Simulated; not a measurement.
# Zr2Mo4, a composed functional: a self-consistent calculation at fixed positions

Program: an electronic-structure code (development build), plane waves with its own PAW datasets. The cell matches entry 1522745 of the Crystallography Open Database, at 1.000 times its volume per atom.

## Input

Lengths are in Å, energies in eV and positions fractional. Keys for the starting density, mixing and convergence are left out.

```yaml
crystal:
  lattice:
    - [0.0, 3.793711, 3.793711]
    - [3.793711, 0.0, 3.793711]
    - [3.793711, 3.793711, 0.0]
  atoms:
    - { symbol: Zr, position: [0.0, 0.0, 0.0] }
    - { symbol: Zr, position: [0.25, 0.25, 0.25] }
    - { symbol: Mo, position: [0.625, 0.625, 0.625] }
    - { symbol: Mo, position: [0.125, 0.625, 0.625] }
    - { symbol: Mo, position: [0.625, 0.625, 0.125] }
    - { symbol: Mo, position: [0.625, 0.125, 0.625] }
kpoints:
  mp_grid: { grid: [3, 3, 3], shift: [0, 0, 0] }
magnetization:
  spin_polarized: false
scf:
  occupations: { method: fermi_dirac }
hamiltonian:
  pseudopotentials: { kind: paw }
  xc:
    exchange: pbe
    correlation: pbe
    exx: { coeff: 0.195, omega: 0.277 }
basis:
  ecutwfc: 420
```

## Result

The hybrid ran on the mesh above. Its free energy and density were then corrected to a 4×4×4 mesh, by adding the change that a PBE run showed between the two meshes.

- Free energy: -28202.0272 eV per cell, -4700.3379 eV per atom (its zero depends on the PAW datasets)
- Valence electrons: 80
- k-points at the start of the run: 4
- Spin: not polarised

Electrons near each atom are the smooth valence density's integral over a sphere (radii in Å: Zr 1.40, Mo 1.40). The spheres may overlap, only waves up to 11 Å⁻¹ are summed, and the values aren't ionic charges.

| Atom | Electrons |
|---|---|
| Zr 1 | 9.94 |
| Zr 2 | 9.94 |
| Mo 3 | 12.85 |
| Mo 4 | 12.85 |
| Mo 5 | 12.85 |
| Mo 6 | 12.85 |

Long-wave Fourier components of the smooth valence density, as its integral over the cell times exp(-iG·r), in electrons:

| h k l | d, Å | Re | Im |
|---|---|---|---|
| 0 1 0 | 4.381 | -6.39 | 6.39 |
| 1 0 0 | 4.381 | -6.39 | 6.39 |
| 0 0 1 | 4.381 | -6.39 | 6.39 |
| 1 1 1 | 4.381 | -6.39 | -6.39 |
| 0 1 -1 | 2.683 | 10.1 | 0.00 |
| 1 0 -1 | 2.683 | 10.1 | 0.00 |
| 1 2 1 | 2.683 | 10.1 | 0.00 |
| 1 -1 0 | 2.683 | 10.1 | 0.00 |
| 2 1 1 | 2.683 | 10.1 | 0.00 |
| 1 1 2 | 2.683 | 10.1 | 0.00 |
| 0 2 1 | 2.288 | 11.6 | 11.6 |
| 1 2 0 | 2.288 | 11.6 | 11.6 |
| 1 -1 1 | 2.288 | 11.6 | -11.6 |
| 1 -1 -1 | 2.288 | 11.6 | 11.6 |

This state isn't known to be the ground state.
